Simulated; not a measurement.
# Ba2Co2Cl2, PBE: a self-consistent calculation at fixed positions

Program: an electronic-structure code (development build), plane waves with its own PAW datasets. The cell is a known structure type with other elements put in, at an estimated volume. It was generated, and needn't be a real material.

## Input

Lengths are in Å, energies in eV and positions fractional. Keys for the starting density, mixing and convergence are left out.

```yaml
crystal:
  lattice:
    - [4.54948027, 0.0, 0.0]
    - [0.0, 4.54948027, 0.0]
    - [0.0, 0.0, 7.40436882]
  atoms:
    - { symbol: Ba, position: [0.0, 0.5, 0.175] }
    - { symbol: Ba, position: [0.5, 0.0, 0.825] }
    - { symbol: Co, position: [0.0, 0.0, 0.0], spin: 3.0 }
    - { symbol: Co, position: [0.5, 0.5, 0.0], spin: 3.0 }
    - { symbol: Cl, position: [0.0, 0.5, 0.67] }
    - { symbol: Cl, position: [0.5, 0.0, 0.33] }
kpoints:
  mp_grid: { grid: [4, 4, 3], shift: [0.0, 0.0, 0.0] }
magnetization:
  spin_polarized: true
scf:
  occupations: { method: cold, width: 0.0107 }
hamiltonian:
  pseudopotentials: { kind: paw }
  xc: pbe
basis:
  ecutwfc: 420
```

## Result

- Free energy: -24309.4346 eV per cell, -4051.5724 eV per atom (its zero depends on the PAW datasets)
- Energy extrapolated to zero smearing: -24309.4349 eV per cell
- Valence electrons: 68
- k-points at the start of the run: 12
- Spin: collinear
- Total spin moment of the cell: about 0.8 μB

Electrons near each atom are the smooth valence density's integral over a sphere (radii in Å: Ba 1.40, Co 1.39, Cl 1.28). The spheres may overlap, only waves up to 11 Å⁻¹ are summed, and the values aren't ionic charges. The spin moments are the program's own, from other spheres that don't overlap.

| Atom | Electrons | Spin moment, μB |
|---|---|---|
| Ba 1 | 7.67 | -0.02 |
| Ba 2 | 7.67 | -0.02 |
| Co 3 | 16.59 | 0.44 |
| Co 4 | 16.59 | 0.44 |
| Cl 5 | 6.14 | 0.02 |
| Cl 6 | 6.14 | 0.02 |

Long-wave Fourier components of the smooth valence density, as its integral over the cell times exp(-iG·r), in electrons:

| h k l | d, Å | Re | Im |
|---|---|---|---|
| 0 0 1 | 7.404 | 33.5 | 0.00 |
| 0 1 1 | 3.876 | 0.00 | 0.68 |
| 0 1 -1 | 3.876 | 0.00 | -0.68 |
| 1 0 1 | 3.876 | 0.00 | -0.68 |
| 1 0 -1 | 3.876 | 0.00 | 0.68 |
| 0 0 2 | 3.702 | 17.5 | 0.00 |
| 1 1 0 | 3.217 | 10.7 | 0.00 |
| 1 -1 0 | 3.217 | 10.7 | 0.00 |
| 1 1 1 | 2.950 | 25.4 | 0.00 |
| 1 1 -1 | 2.950 | 25.4 | 0.00 |
| 1 -1 1 | 2.950 | 25.4 | 0.00 |
| 1 -1 -1 | 2.950 | 25.4 | 0.00 |
| 0 1 2 | 2.872 | 0.00 | 10.7 |
| 0 1 -2 | 2.872 | 0.00 | -10.7 |

This state isn't known to be the ground state.
